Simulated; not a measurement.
# Cu8La8Mg4, r2SCAN: a self-consistent calculation at fixed positions

Program: an electronic-structure code (development build), plane waves with its own PAW datasets. The cell is disordered. It was generated, and needn't be a real material.

## Input

Lengths are in Å, energies in eV and positions fractional. Keys for the starting density, mixing and convergence are left out.

```yaml
crystal:
  lattice:
    - [8.208249, -1.188652, -0.58269]
    - [-1.208179, 8.761744, -0.455275]
    - [0.422924, -1.36036, 7.218874]
  atoms:
    - { symbol: Cu, position: [0.818485, 0.141518, 0.848171] }
    - { symbol: Cu, position: [0.206757, 0.61049, 0.436029] }
    - { symbol: Cu, position: [0.014704, 0.523526, 0.875707] }
    - { symbol: Cu, position: [0.522635, 0.508301, 0.74089] }
    - { symbol: Cu, position: [0.473726, 0.709625, 0.606552] }
    - { symbol: Cu, position: [0.358669, 0.888328, 0.409444] }
    - { symbol: Cu, position: [0.25542, 0.251905, 0.89315] }
    - { symbol: Cu, position: [0.422964, 0.448981, 0.373412] }
    - { symbol: La, position: [0.713327, 0.461171, 0.136179] }
    - { symbol: La, position: [0.580922, 0.078413, 0.178015] }
    - { symbol: La, position: [0.985852, 0.80375, 0.379755] }
    - { symbol: La, position: [0.173406, 0.140796, 0.2656] }
    - { symbol: La, position: [0.344515, 0.604734, 0.075607] }
    - { symbol: La, position: [0.152883, 0.859816, 0.862839] }
    - { symbol: La, position: [0.926666, 0.367214, 0.482598] }
    - { symbol: La, position: [0.564718, 0.210757, 0.615542] }
    - { symbol: Mg, position: [0.652289, 0.789158, 0.954883] }
    - { symbol: Mg, position: [0.029679, 0.351497, 0.096567] }
    - { symbol: Mg, position: [0.809642, 0.690166, 0.684655] }
    - { symbol: Mg, position: [0.508807, 0.969995, 0.792303] }
kpoints:
  mp_grid: { grid: [3, 2, 3], shift: [0.0, 0.0, 0.5] }
magnetization:
  spin_polarized: false
scf:
  occupations: { method: cold, width: 0.0348 }
  lower_state_search: "off"
hamiltonian:
  pseudopotentials: { kind: paw }
  xc: r2scan
basis:
  ecutwfc: 500
```

## Result

- Free energy: -110863.9546 eV per cell, -5543.1977 eV per atom (its zero depends on the PAW datasets)
- Energy extrapolated to zero smearing: -110863.9559 eV per cell
- Valence electrons: 280
- k-points at the start of the run: 10
- Spin: not polarised

Electrons near each atom are the smooth valence density's integral over a sphere (radii in Å: Cu 1.40, La 1.40, Mg 1.40). The spheres may overlap, only waves up to 11 Å⁻¹ are summed, and the values aren't ionic charges.

| Atom | Electrons |
|---|---|
| Cu 1 | 18.31 |
| Cu 2 | 18.63 |
| Cu 3 | 18.47 |
| Cu 4 | 18.62 |
| Cu 5 | 18.58 |
| Cu 6 | 18.50 |
| Cu 7 | 18.26 |
| Cu 8 | 18.49 |
| La 9 | 8.25 |
| La 10 | 8.37 |
| La 11 | 8.27 |
| La 12 | 8.31 |
| La 13 | 8.29 |
| La 14 | 8.25 |
| La 15 | 8.34 |
| La 16 | 8.38 |
| Mg 17 | 9.17 |
| Mg 18 | 9.28 |
| Mg 19 | 9.10 |
| Mg 20 | 9.38 |

Long-wave Fourier components of the smooth valence density, as its integral over the cell times exp(-iG·r), in electrons:

| h k l | d, Å | Re | Im |
|---|---|---|---|
| 0 1 0 | 8.258 | -41.9 | 10.4 |
| 1 0 0 | 7.987 | -32.6 | -30.2 |
| 0 0 1 | 7.130 | -6.43 | 30.7 |
| 1 -1 0 | 6.753 | -16.5 | 30.1 |
| 0 1 -1 | 6.207 | 14.0 | -34.2 |
| 1 0 -1 | 5.471 | 61.5 | 30.9 |
| 1 -1 1 | 5.333 | 0.83 | 14.4 |
| 1 0 1 | 5.180 | 3.31 | 14.3 |
| 1 1 0 | 5.080 | 6.14 | -7.08 |
| 0 1 1 | 4.839 | 6.10 | -40.7 |
| 1 -1 -1 | 4.562 | 18.9 | -3.23 |
| 1 1 -1 | 4.559 | -42.6 | 7.19 |
| 1 -2 0 | 4.170 | -25.2 | 4.75 |
| 0 2 0 | 4.129 | 6.14 | -12.4 |

This state isn't known to be the ground state.
